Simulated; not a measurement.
# Pb4I4F4, r2SCAN: a self-consistent calculation at fixed positions

Program: an electronic-structure code (development build), plane waves with its own PAW datasets. The cell is a slab in vacuum. It was generated, and needn't be a real material.

## Input

Lengths are in Å, energies in eV and positions fractional. Keys for the starting density, mixing and convergence are left out.

```yaml
crystal:
  lattice:
    - [8.99351, 0.0, 0.0]
    - [0.158178, 4.317025, 0.0]
    - [0.0, 0.0, 23.61232505]
  atoms:
    - { symbol: Pb, position: [0.849802, 0.280623, 0.44125582] }
    - { symbol: Pb, position: [0.893075, 0.25316, 0.6331905] }
    - { symbol: Pb, position: [0.157811, 0.774287, 0.36155433] }
    - { symbol: Pb, position: [0.178457, 0.715321, 0.54680722] }
    - { symbol: I, position: [0.34889, 0.287524, 0.44296557] }
    - { symbol: I, position: [0.358369, 0.299632, 0.64001851] }
    - { symbol: I, position: [0.665287, 0.740581, 0.35998149] }
    - { symbol: I, position: [0.699327, 0.772535, 0.53562328] }
    - { symbol: F, position: [0.027869, 0.230232, 0.36119344] }
    - { symbol: F, position: [0.020378, 0.285435, 0.55393187] }
    - { symbol: F, position: [0.003215, 0.712158, 0.44910984] }
    - { symbol: F, position: [0.022291, 0.78817, 0.63709765] }
kpoints:
  mp_grid: { grid: [2, 4, 1], shift: [0.5, 0.0, 0.0] }
magnetization:
  spin_polarized: false
scf:
  occupations: { method: fermi_dirac }
  lower_state_search: "off"
hamiltonian:
  pseudopotentials: { kind: paw }
  xc: r2scan
efield:
  axis: 3
  dipole_correction: true
  amplitude: -0.154
basis:
  ecutwfc: 500
```

## Result

- Free energy: -81040.7904 eV per cell, -6753.3992 eV per atom (its zero depends on the PAW datasets)
- Energy extrapolated to zero smearing: -81040.7903 eV per cell
- Valence electrons: 152
- k-points at the start of the run: 4
- Spin: not polarised

Electrons near each atom are the smooth valence density's integral over a sphere (radii in Å: Pb 1.40, I 1.40, F 0.96). The spheres may overlap, only waves up to 11 Å⁻¹ are summed, and the values aren't ionic charges.

| Atom | Electrons |
|---|---|
| Pb 1 | 11.76 |
| Pb 2 | 11.76 |
| Pb 3 | 11.73 |
| Pb 4 | 11.71 |
| I 5 | 15.07 |
| I 6 | 15.06 |
| I 7 | 15.08 |
| I 8 | 15.08 |
| F 9 | 6.71 |
| F 10 | 6.72 |
| F 11 | 6.70 |
| F 12 | 6.70 |

Long-wave Fourier components of the smooth valence density, as the integral over the cell of the density times exp(-iG·r), in electrons:

| h k l | d, Å | Re | Im |
|---|---|---|---|
| 0 0 1 | 23.612 | -120 | -3.31 |
| 0 0 2 | 11.806 | 46.9 | 4.84 |
| 1 0 0 | 8.988 | 24.4 | -3.44 |
| 1 0 1 | 8.400 | -14.0 | 3.34 |
| 1 0 -1 | 8.400 | -25.4 | 0.09 |
| 0 0 3 | 7.871 | 19.2 | -4.14 |
| 1 0 2 | 7.151 | 2.44 | -0.93 |
| 1 0 -2 | 7.151 | 14.2 | 5.33 |
| 1 0 3 | 5.921 | 3.23 | -1.52 |
| 1 0 -3 | 5.921 | 3.37 | -9.58 |
| 0 0 4 | 5.903 | -41.9 | 2.12 |
| 1 0 4 | 4.934 | -1.63 | 2.63 |
| 1 0 -4 | 4.934 | -16.7 | 10.1 |
| 0 0 5 | 4.723 | 21.8 | 0.08 |

This state isn't known to be the ground state.
